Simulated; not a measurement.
# Pd4Ge2Sc4, PBEsol with spin-orbit coupling: a self-consistent calculation at fixed positions

Program: an electronic-structure code (development build), plane waves with its own PAW datasets. The cell is a known structure type with other elements put in, then strained and with its atoms displaced. It was generated, and needn't be a real material.

## Input

Lengths are in Å, energies in eV and positions fractional. Keys for the starting density, mixing and convergence are left out.

```yaml
crystal:
  lattice:
    - [-4.955263, 3.8e-05, 2.744628]
    - [0.005261, -0.000161, 5.498727]
    - [0.002449, 7.582132, 2.749141]
  atoms:
    - { symbol: Pd, position: [0.806892, 0.57014, 0.261285] }
    - { symbol: Pd, position: [0.201749, 0.65053, 0.748936] }
    - { symbol: Pd, position: [0.678986, 0.644686, 0.758382] }
    - { symbol: Pd, position: [0.335864, 0.055979, 0.244253] }
    - { symbol: Ge, position: [0.990057, 0.340658, 0.992951] }
    - { symbol: Ge, position: [0.51118, 0.619284, 0.492352] }
    - { symbol: Sc, position: [0.847247, 0.964706, 0.402608] }
    - { symbol: Sc, position: [0.20406, 0.213285, 0.579735] }
    - { symbol: Sc, position: [0.662868, 0.081168, 0.902146] }
    - { symbol: Sc, position: [0.320882, 0.649853, 0.104628] }
kpoints:
  mp_grid: { grid: [4, 4, 3], shift: [0.0, 0.5, 0.0] }
magnetization:
  noncollinear: true
  spin_orbit: true
scf:
  occupations: { method: fermi_dirac }
hamiltonian:
  pseudopotentials: { kind: paw_fr }
  xc: pbesol
basis:
  ecutwfc: 420
```

## Result

- Free energy: -44593.9396 eV per cell, -4459.3940 eV per atom (its zero depends on the PAW datasets)
- Energy extrapolated to zero smearing: -44593.7763 eV per cell
- Valence electrons: 144
- k-points at the start of the run: 24
- Spin: spinor wavefunctions, with every site's spin moment under 0.01 μB

Electrons near each atom are the smooth valence density's integral over a sphere (radii in Å: Pd 1.40, Ge 1.40, Sc 1.40). The spheres may overlap, only waves up to 11 Å⁻¹ are summed, and the values aren't ionic charges.

| Atom | Electrons |
|---|---|
| Pd 1 | 17.43 |
| Pd 2 | 17.35 |
| Pd 3 | 17.42 |
| Pd 4 | 17.43 |
| Ge 5 | 13.02 |
| Ge 6 | 13.27 |
| Sc 7 | 9.32 |
| Sc 8 | 9.32 |
| Sc 9 | 9.31 |
| Sc 10 | 9.31 |

Long-wave Fourier components of the smooth valence density, as its integral over the cell times exp(-iG·r), in electrons:

| h k l | d, Å | Re | Im |
|---|---|---|---|
| 0 0 1 | 7.582 | -0.66 | -1.28 |
| 1 0 0 | 4.958 | -5.32 | 0.37 |
| 0 1 0 | 4.587 | -19.7 | 19.5 |
| 0 1 1 | 4.587 | -13.3 | -25.0 |
| 1 1 0 | 4.580 | -13.8 | -26.4 |
| 1 1 1 | 4.580 | -19.4 | 16.6 |
| 1 0 1 | 4.150 | 10.8 | 0.18 |
| 1 0 -1 | 4.149 | 8.87 | 0.82 |
| 0 0 2 | 3.791 | -21.6 | 4.78 |
| 0 1 -1 | 3.486 | 6.97 | 3.38 |
| 0 1 2 | 3.485 | 5.50 | -16.0 |
| 1 1 -1 | 3.483 | 9.94 | -9.29 |
| 1 1 2 | 3.482 | 7.77 | 4.13 |
| 1 0 2 | 3.012 | -20.1 | 1.78 |

This state isn't known to be the ground state.
